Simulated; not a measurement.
# RbHgN3O6, PBE: a self-consistent calculation at fixed positions

Program: an electronic-structure code (development build), plane waves with its own PAW datasets. The cell is a slab in vacuum. It was generated, and needn't be a real material.

## Input

Lengths are in Å, energies in eV and positions fractional. Keys for the starting density, mixing and convergence are left out.

```yaml
crystal:
  lattice:
    - [5.620484, 0.0, 0.0]
    - [0.032429, 5.534959, 0.0]
    - [0.0, 0.0, 21.30733864]
  atoms:
    - { symbol: Rb, position: [0.987471, 0.009226, 0.40034606] }
    - { symbol: Hg, position: [0.476755, 0.522265, 0.53607296] }
    - { symbol: "N", position: [0.489185, 0.518567, 0.39503902] }
    - { symbol: "N", position: [0.982714, 0.521203, 0.53573612] }
    - { symbol: "N", position: [0.47383, 0.006874, 0.53342909] }
    - { symbol: O, position: [0.228425, 0.50342, 0.39927062] }
    - { symbol: O, position: [0.744277, 0.501319, 0.39808991] }
    - { symbol: O, position: [0.965997, 0.259083, 0.5337905] }
    - { symbol: O, position: [0.983, 0.7565, 0.53351155] }
    - { symbol: O, position: [0.485751, 0.990592, 0.46257703] }
    - { symbol: O, position: [0.472854, 0.020517, 0.60496098] }
kpoints:
  mp_grid: { grid: [3, 3, 1], shift: [0.5, 0.0, 0.0] }
magnetization:
  spin_polarized: false
scf:
  occupations: { method: fermi_dirac }
hamiltonian:
  pseudopotentials: { kind: paw }
  xc: pbe
basis:
  ecutwfc: 420
```

## Result

- Free energy: -21613.2440 eV per cell, -1964.8404 eV per atom (its zero depends on the PAW datasets)
- Energy extrapolated to zero smearing: -21612.9490 eV per cell
- Valence electrons: 80
- k-points at the start of the run: 5
- Spin: not polarised

Electrons near each atom are the smooth valence density's integral over a sphere (radii in Å: Rb 1.40, Hg 1.40, N 1.02, O 0.95). The spheres may overlap, only waves up to 11 Å⁻¹ are summed, and the values aren't ionic charges.

| Atom | Electrons |
|---|---|
| Rb 1 | 7.43 |
| Hg 2 | 18.44 |
| N 3 | 4.84 |
| N 4 | 5.18 |
| N 5 | 4.63 |
| O 6 | 5.46 |
| O 7 | 5.50 |
| O 8 | 5.43 |
| O 9 | 5.67 |
| O 10 | 5.43 |
| O 11 | 5.35 |

Long-wave Fourier components of the smooth valence density, as the integral over the cell of the density times exp(-iG·r), in electrons:

| h k l | d, Å | Re | Im |
|---|---|---|---|
| 0 0 1 | 21.307 | -71.8 | -3.83 |
| 0 0 2 | 10.654 | 50.5 | 3.43 |
| 0 0 3 | 7.102 | -24.6 | 3.00 |
| 1 0 0 | 5.620 | -14.2 | -2.18 |
| 0 1 0 | 5.535 | -14.6 | 2.62 |
| 1 0 1 | 5.434 | 14.0 | -3.12 |
| 1 0 -1 | 5.434 | 12.2 | 7.11 |
| 0 1 1 | 5.357 | 13.6 | 0.87 |
| 0 1 -1 | 5.357 | 13.4 | -6.07 |
| 0 0 4 | 5.327 | 3.31 | -13.9 |
| 1 0 2 | 4.971 | -11.6 | 6.53 |
| 1 0 -2 | 4.971 | -8.80 | -9.53 |
| 0 1 2 | 4.912 | -10.6 | -1.14 |
| 0 1 -2 | 4.912 | -10.6 | 6.15 |

This state isn't known to be the ground state.
